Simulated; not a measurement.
# MnFe2Si, PBE: a self-consistent calculation at fixed positions

Program: an electronic-structure code (development build), plane waves with its own PAW datasets. The cell matches entry 1539791 of the Crystallography Open Database, at 0.994 times its volume per atom.

## Input

Lengths are in Å, energies in eV and positions fractional. Keys for the starting density, mixing and convergence are left out.

```yaml
crystal:
  lattice:
    - [0.0, 2.789091, 2.789091]
    - [2.789091, 0.0, 2.789091]
    - [2.789091, 2.789091, 0.0]
  atoms:
    - { symbol: Mn, position: [0.0, 0.0, 0.0] }
    - { symbol: Fe, position: [0.25, 0.25, 0.25] }
    - { symbol: Fe, position: [0.75, 0.75, 0.75] }
    - { symbol: Si, position: [0.5, 0.5, 0.5] }
kpoints:
  mp_grid: { grid: [6, 6, 6], shift: [0.0, 0.0, 0.0] }
magnetization:
  spin_polarized: false
scf:
  occupations: { method: fermi_dirac }
  lower_state_search: "off"
hamiltonian:
  pseudopotentials: { kind: paw }
  xc: pbe
basis:
  ecutwfc: 420
```

## Result

- Free energy: -13496.2198 eV per cell, -3374.0550 eV per atom (its zero depends on the PAW datasets)
- Energy extrapolated to zero smearing: -13496.0506 eV per cell
- Valence electrons: 51
- k-points at the start of the run: 16
- Spin: not polarised

Electrons near each atom are the smooth valence density's integral over a sphere (radii in Å: Mn 1.40, Fe 1.40, Si 1.40). The spheres may overlap, only waves up to 11 Å⁻¹ are summed, and the values aren't ionic charges.

| Atom | Electrons |
|---|---|
| Mn 1 | 15.12 |
| Fe 2 | 16.34 |
| Fe 3 | 16.34 |
| Si 4 | 3.98 |

Long-wave Fourier components of the smooth valence density, as its integral over the cell times exp(-iG·r), in electrons:

| h k l | d, Å | Re | Im |
|---|---|---|---|
| 0 0 1 | 3.221 | 9.57 | 0.00 |
| 0 1 0 | 3.221 | 9.57 | 0.00 |
| 1 0 0 | 3.221 | 9.57 | 0.00 |
| 1 1 1 | 3.221 | 9.57 | 0.00 |
| 0 1 1 | 2.789 | -11.2 | 0.00 |
| 1 0 1 | 2.789 | -11.2 | 0.00 |
| 1 1 0 | 2.789 | -11.2 | 0.00 |
| 0 1 -1 | 1.972 | 23.8 | 0.00 |
| 1 0 -1 | 1.972 | 23.8 | 0.00 |
| 1 1 2 | 1.972 | 23.8 | 0.00 |
| 1 2 1 | 1.972 | 23.8 | 0.00 |
| 1 -1 0 | 1.972 | 23.8 | 0.00 |
| 2 1 1 | 1.972 | 23.8 | 0.00 |
| 0 1 2 | 1.682 | 6.25 | 0.00 |

This state isn't known to be the ground state.
